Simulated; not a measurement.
# ReSeLiGa2, a composed functional: a self-consistent calculation at fixed positions

Program: an electronic-structure code (development build), plane waves with its own PAW datasets. The cell is a stack of two films. It was generated, and needn't be a real material.

## Input

Lengths are in Å, energies in eV and positions fractional. Keys for the starting density, mixing and convergence are left out.

```yaml
crystal:
  lattice:
    - [3.945426, 0.143119, 0.0911]
    - [2.096656, 3.723642, 0.079905]
    - [0.169995, 0.074025, 7.030658]
  atoms:
    - { symbol: Re, position: [0.061149, 0.54104, 0.159741] }
    - { symbol: Se, position: [0.29574, 0.953034, 0.248582] }
    - { symbol: Li, position: [0.0003, 0.583411, 0.649381] }
    - { symbol: Ga, position: [0.235808, 0.963192, 0.809922] }
    - { symbol: Ga, position: [0.680402, 0.259873, 0.809569] }
kpoints:
  mp_grid: { grid: [5, 5, 3], shift: [0.0, 0.0, 0.0] }
magnetization:
  spin_polarized: false
scf:
  occupations: { method: fermi_dirac }
  lower_state_search: "off"
hamiltonian:
  pseudopotentials: { kind: paw }
  xc: { exchange: { pbe: 0.18, rpbe: 0.82 }, correlation: pbesol }
basis:
  ecutwfc: 420
```

## Result

- Free energy: -24161.7087 eV per cell, -4832.3417 eV per atom (its zero depends on the PAW datasets)
- Energy extrapolated to zero smearing: -24161.6558 eV per cell
- Valence electrons: 60
- k-points at the start of the run: 38
- Spin: not polarised

Electrons near each atom are the smooth valence density's integral over a sphere (radii in Å: Re 1.40, Se 1.40, Li 1.40, Ga 1.40). The spheres may overlap, only waves up to 11 Å⁻¹ are summed, and the values aren't ionic charges.

| Atom | Electrons |
|---|---|
| Re 1 | 13.57 |
| Se 2 | 15.35 |
| Li 3 | 2.82 |
| Ga 4 | 12.67 |
| Ga 5 | 12.68 |

Long-wave Fourier components of the smooth valence density, as its integral over the cell times exp(-iG·r), in electrons:

| h k l | d, Å | Re | Im |
|---|---|---|---|
| 0 0 1 | 7.024 | 14.5 | -1.49 |
| 0 1 0 | 3.645 | 9.36 | -0.71 |
| 1 1 0 | 3.568 | 2.93 | -10.9 |
| 0 0 2 | 3.512 | -31.1 | 2.76 |
| 1 0 0 | 3.366 | 3.98 | -15.4 |
| 0 1 1 | 3.259 | 10.8 | 1.14 |
| 1 1 1 | 3.248 | -1.09 | 15.8 |
| 0 1 -1 | 3.212 | -11.5 | -5.01 |
| 1 1 -1 | 3.118 | 3.99 | -15.1 |
| 1 0 1 | 3.074 | -10.5 | -6.90 |
| 1 0 -1 | 2.999 | 14.2 | 2.58 |
| 1 1 2 | 2.568 | 2.72 | 24.6 |
| 0 1 2 | 2.551 | -4.81 | 13.1 |
| 0 1 -2 | 2.507 | -18.0 | -11.2 |

This state isn't known to be the ground state.
